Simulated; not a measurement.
# Ho2P2, r2SCAN: a self-consistent calculation at fixed positions

Program: an electronic-structure code (development build), plane waves with its own PAW datasets. The cell is disordered. It was generated, and needn't be a real material.

## Input

Lengths are in Å, energies in eV and positions fractional. Keys for the starting density, mixing and convergence are left out.

```yaml
crystal:
  lattice:
    - [5.136041, -0.87231, 0.055201]
    - [0.031607, 4.408094, -0.033012]
    - [-0.547561, 0.044358, 4.126583]
  atoms:
    - { symbol: Ho, position: [0.690267, 0.225719, 0.699403] }
    - { symbol: Ho, position: [0.433378, 0.675835, 0.162563] }
    - { symbol: P, position: [0.067988, 0.744217, 0.624074] }
    - { symbol: P, position: [0.100013, 0.110749, 0.151764] }
kpoints:
  mp_grid: { grid: [4, 4, 4], shift: [0.0, 0.0, 0.5] }
magnetization:
  spin_polarized: false
scf:
  occupations: { method: fermi_dirac, width: 0.033 }
  lower_state_search: standard
hamiltonian:
  pseudopotentials: { kind: paw }
  xc: r2scan
basis:
  ecutwfc: 500
```

## Result

- Free energy: -24175.7037 eV per cell, -6043.9259 eV per atom (its zero depends on the PAW datasets)
- Energy extrapolated to zero smearing: -24175.6342 eV per cell
- Valence electrons: 52
- k-points at the start of the run: 32
- Spin: not polarised

Electrons near each atom are the smooth valence density's integral over a sphere (radii in Å: Ho 1.40, P 1.39). The spheres may overlap, only waves up to 11 Å⁻¹ are summed, and the values aren't ionic charges.

| Atom | Electrons |
|---|---|
| Ho 1 | 18.98 |
| Ho 2 | 19.05 |
| P 3 | 4.40 |
| P 4 | 4.42 |

Long-wave Fourier components of the smooth valence density, as the integral over the cell of the density times exp(-iG·r), in electrons:

| h k l | d, Å | Re | Im |
|---|---|---|---|
| 1 0 0 | 5.104 | -16.2 | 5.54 |
| 0 1 0 | 4.351 | -2.69 | -0.46 |
| 0 0 1 | 4.132 | 3.04 | 1.22 |
| 1 -1 0 | 3.611 | -12.8 | 9.83 |
| 1 0 -1 | 3.422 | 12.9 | -13.9 |
| 1 1 0 | 3.075 | 23.7 | -1.89 |
| 1 0 1 | 3.035 | -22.5 | -1.11 |
| 0 1 -1 | 3.022 | -23.8 | 2.56 |
| 0 1 1 | 2.970 | 17.8 | 14.5 |
| 1 -1 -1 | 2.821 | -9.18 | 23.0 |
| 1 -1 1 | 2.627 | 19.0 | -5.16 |
| 1 1 -1 | 2.575 | 15.5 | -9.33 |
| 2 0 0 | 2.552 | 0.20 | -1.00 |
| 2 -1 0 | 2.375 | 10.5 | -20.7 |

This state isn't known to be the ground state. Spin polarisation was switched off, and a magnetic state may lie much lower.
